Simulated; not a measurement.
# ZnY6Ga, r2SCAN: a self-consistent calculation at fixed positions

Program: an electronic-structure code (development build), plane waves with its own PAW datasets. The cell is a known structure type with other elements put in, at an estimated volume. It was generated, and needn't be a real material.

## Input

Lengths are in Å, energies in eV and positions fractional. Keys for the starting density, mixing and convergence are left out.

```yaml
crystal:
  lattice:
    - [6.42503, 0.0, 0.0]
    - [-3.212515, 5.564241, 0.0]
    - [-3.212515, 1.854747, 5.666652]
  atoms:
    - { symbol: Zn, position: [0.5, 0.5, 0.5] }
    - { symbol: "Y", position: [0.421, 0.981, 0.249] }
    - { symbol: "Y", position: [0.019, 0.191, 0.249] }
    - { symbol: "Y", position: [0.809, 0.579, 0.249] }
    - { symbol: "Y", position: [0.579, 0.019, 0.751] }
    - { symbol: "Y", position: [0.981, 0.809, 0.751] }
    - { symbol: "Y", position: [0.191, 0.421, 0.751] }
    - { symbol: Ga, position: [0.0, 0.0, 0.0] }
kpoints:
  mp_grid: { grid: [4, 4, 3], shift: [0.0, 0.0, 0.0] }
magnetization:
  spin_polarized: false
scf:
  occupations: { method: gaussian, width: 0.1547 }
  lower_state_search: "off"
hamiltonian:
  pseudopotentials: { kind: paw }
  xc: r2scan
basis:
  ecutwfc: 500
```

## Result

- Free energy: -30269.7447 eV per cell, -3783.7181 eV per atom (its zero depends on the PAW datasets)
- Energy extrapolated to zero smearing: -30269.6738 eV per cell
- Valence electrons: 91
- k-points at the start of the run: 26
- Spin: not polarised

Electrons near each atom are the smooth valence density's integral over a sphere (radii in Å: Zn 1.40, Y 1.40, Ga 1.40). The spheres may overlap, only waves up to 11 Å⁻¹ are summed, and the values aren't ionic charges.

| Atom | Electrons |
|---|---|
| Zn 1 | 11.32 |
| Y 2 | 9.03 |
| Y 3 | 9.02 |
| Y 4 | 9.02 |
| Y 5 | 9.03 |
| Y 6 | 9.02 |
| Y 7 | 9.02 |
| Ga 8 | 13.28 |

Long-wave Fourier components of the smooth valence density, as its integral over the cell times exp(-iG·r), in electrons:

| h k l | d, Å | Re | Im |
|---|---|---|---|
| 0 0 1 | 5.667 | 1.27 | 0.00 |
| 0 1 0 | 5.288 | 8.85 | 0.00 |
| 1 0 0 | 5.288 | 8.85 | 0.00 |
| 1 -1 -1 | 5.288 | 8.85 | 0.00 |
| 0 1 1 | 4.655 | 16.3 | 0.00 |
| 1 0 -1 | 4.655 | 16.3 | 0.00 |
| 1 -1 0 | 4.655 | 16.3 | 0.00 |
| 0 1 -1 | 3.377 | 22.7 | 0.00 |
| 1 0 1 | 3.377 | 22.7 | 0.00 |
| 1 -1 -2 | 3.377 | 22.7 | 0.00 |
| 1 1 0 | 3.212 | 3.45 | 0.00 |
| 1 -2 -1 | 3.212 | 3.45 | 0.00 |
| 2 -1 -1 | 3.212 | 3.45 | 0.00 |
| 0 1 2 | 2.901 | -4.01 | 0.00 |

This state isn't known to be the ground state.
